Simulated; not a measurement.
# CeC2, PBE: a self-consistent calculation at fixed positions

Program: an electronic-structure code (development build), plane waves with its own PAW datasets. The cell matches entry 1528322 of the Crystallography Open Database, at 1.015 times its volume per atom.

## Input

Lengths are in Å, energies in eV and positions fractional. Keys for the starting density, mixing and convergence are left out.

```yaml
crystal:
  lattice:
    - [0.0, 3.894342, 0.0]
    - [3.894342, 0.0, 0.0]
    - [1.947171, 1.947171, -3.254665]
  atoms:
    - { symbol: Ce, position: [0.0, 0.0, 0.0] }
    - { symbol: C, position: [0.4011, 0.4011, 0.1978] }
    - { symbol: C, position: [0.5989, 0.5989, 0.8022] }
kpoints:
  mp_grid: { grid: [5, 5, 6], shift: [0.0, 0.0, 0.0] }
magnetization:
  spin_polarized: false
scf:
  occupations: { method: fermi_dirac }
  lower_state_search: "off"
hamiltonian:
  pseudopotentials: { kind: paw }
  xc: pbe
basis:
  ecutwfc: 420
```

## Result

- Free energy: -7077.9170 eV per cell, -2359.3057 eV per atom (its zero depends on the PAW datasets)
- Energy extrapolated to zero smearing: -7077.8228 eV per cell
- Valence electrons: 20
- k-points at the start of the run: 48
- Spin: not polarised

Electrons near each atom are the smooth valence density's integral over a sphere (radii in Å: Ce 1.40, C 1.06). The spheres may overlap, only waves up to 11 Å⁻¹ are summed, and the values aren't ionic charges.

| Atom | Electrons |
|---|---|
| Ce 1 | 9.26 |
| C 2 | 4.21 |
| C 3 | 4.21 |

Long-wave Fourier components of the smooth valence density, as its integral over the cell times exp(-iG·r), in electrons:

| h k l | d, Å | Re | Im |
|---|---|---|---|
| 0 1 0 | 3.342 | 1.13 | 0.00 |
| 0 1 1 | 3.342 | 1.13 | 0.00 |
| 1 0 0 | 3.342 | 1.13 | 0.00 |
| 1 0 1 | 3.342 | 1.13 | 0.00 |
| 0 0 1 | 3.255 | 6.56 | 0.00 |
| 1 1 1 | 2.754 | 8.28 | 0.00 |
| 1 -1 0 | 2.754 | 8.28 | 0.00 |
| 1 1 0 | 2.102 | 2.75 | 0.00 |
| 1 1 2 | 2.102 | 2.75 | 0.00 |
| 1 -1 1 | 2.102 | 2.75 | 0.00 |
| 1 -1 -1 | 2.102 | 2.75 | 0.00 |
| 0 2 1 | 1.947 | 3.65 | 0.00 |
| 2 0 1 | 1.947 | 3.65 | 0.00 |
| 0 1 2 | 1.895 | 1.70 | 0.00 |

This state isn't known to be the ground state.
